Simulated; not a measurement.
# B4F4, a composed functional: a self-consistent calculation at fixed positions

Program: an electronic-structure code (development build), plane waves with its own PAW datasets. The cell is a known structure type with other elements put in, at an estimated volume. It was generated, and needn't be a real material.

## Input

Lengths are in Å, energies in eV and positions fractional. Keys for the starting density, mixing and convergence are left out.

```yaml
crystal:
  lattice:
    - [4.589499, 0.0, 0.0]
    - [0.0, 2.651472, 0.0]
    - [0.0, 0.0, 5.179908]
  atoms:
    - { symbol: B, position: [0.19, 0.25, 0.57] }
    - { symbol: B, position: [0.31, 0.75, 0.07] }
    - { symbol: B, position: [0.69, 0.25, 0.93] }
    - { symbol: B, position: [0.81, 0.75, 0.43] }
    - { symbol: F, position: [0.005, 0.25, 0.2] }
    - { symbol: F, position: [0.495, 0.75, 0.7] }
    - { symbol: F, position: [0.505, 0.25, 0.3] }
    - { symbol: F, position: [0.995, 0.75, 0.8] }
kpoints:
  mp_grid: { grid: [4, 7, 4], shift: [0.5, 0.5, 0.5] }
magnetization:
  spin_polarized: false
scf:
  occupations: { method: gaussian, width: 0.1689 }
  lower_state_search: "off"
hamiltonian:
  pseudopotentials: { kind: paw }
  xc:
    exchange: { pbe: { weight: 1.0, kappa: 1.05, mu: 0.2569 } }
    correlation: pbe
basis:
  ecutwfc: 420
```

## Result

- Free energy: -3861.2769 eV per cell, -482.6596 eV per atom (its zero depends on the PAW datasets)
- Energy extrapolated to zero smearing: -3861.2622 eV per cell
- Valence electrons: 40
- k-points at the start of the run: 16
- Spin: not polarised

Electrons near each atom are the smooth valence density's integral over a sphere (radii in Å: B 1.15, F 0.96). The spheres may overlap, only waves up to 11 Å⁻¹ are summed, and the values aren't ionic charges.

| Atom | Electrons |
|---|---|
| B 1 | 2.28 |
| B 2 | 2.28 |
| B 3 | 2.28 |
| B 4 | 2.28 |
| F 5 | 6.72 |
| F 6 | 6.72 |
| F 7 | 6.72 |
| F 8 | 6.72 |

Long-wave Fourier components of the smooth valence density, as its integral over the cell times exp(-iG·r), in electrons:

| h k l | d, Å | Re | Im |
|---|---|---|---|
| 1 0 1 | 3.435 | 4.90 | 0.00 |
| 1 0 -1 | 3.435 | 4.90 | 0.00 |
| 0 0 2 | 2.590 | -13.4 | 0.00 |
| 0 1 1 | 2.360 | -16.5 | 0.00 |
| 0 1 -1 | 2.360 | 16.5 | 0.00 |
| 2 0 0 | 2.295 | 16.4 | 0.00 |
| 1 0 2 | 2.256 | -2.03 | 0.00 |
| 1 0 -2 | 2.256 | 2.03 | 0.00 |
| 1 1 1 | 2.099 | 1.38 | 0.00 |
| 1 1 -1 | 2.099 | 1.38 | 0.00 |
| 1 -1 1 | 2.099 | -1.38 | 0.00 |
| 1 -1 -1 | 2.099 | -1.38 | 0.00 |
| 2 0 1 | 2.098 | -0.47 | 0.00 |
| 2 0 -1 | 2.098 | 0.47 | 0.00 |

This state isn't known to be the ground state.
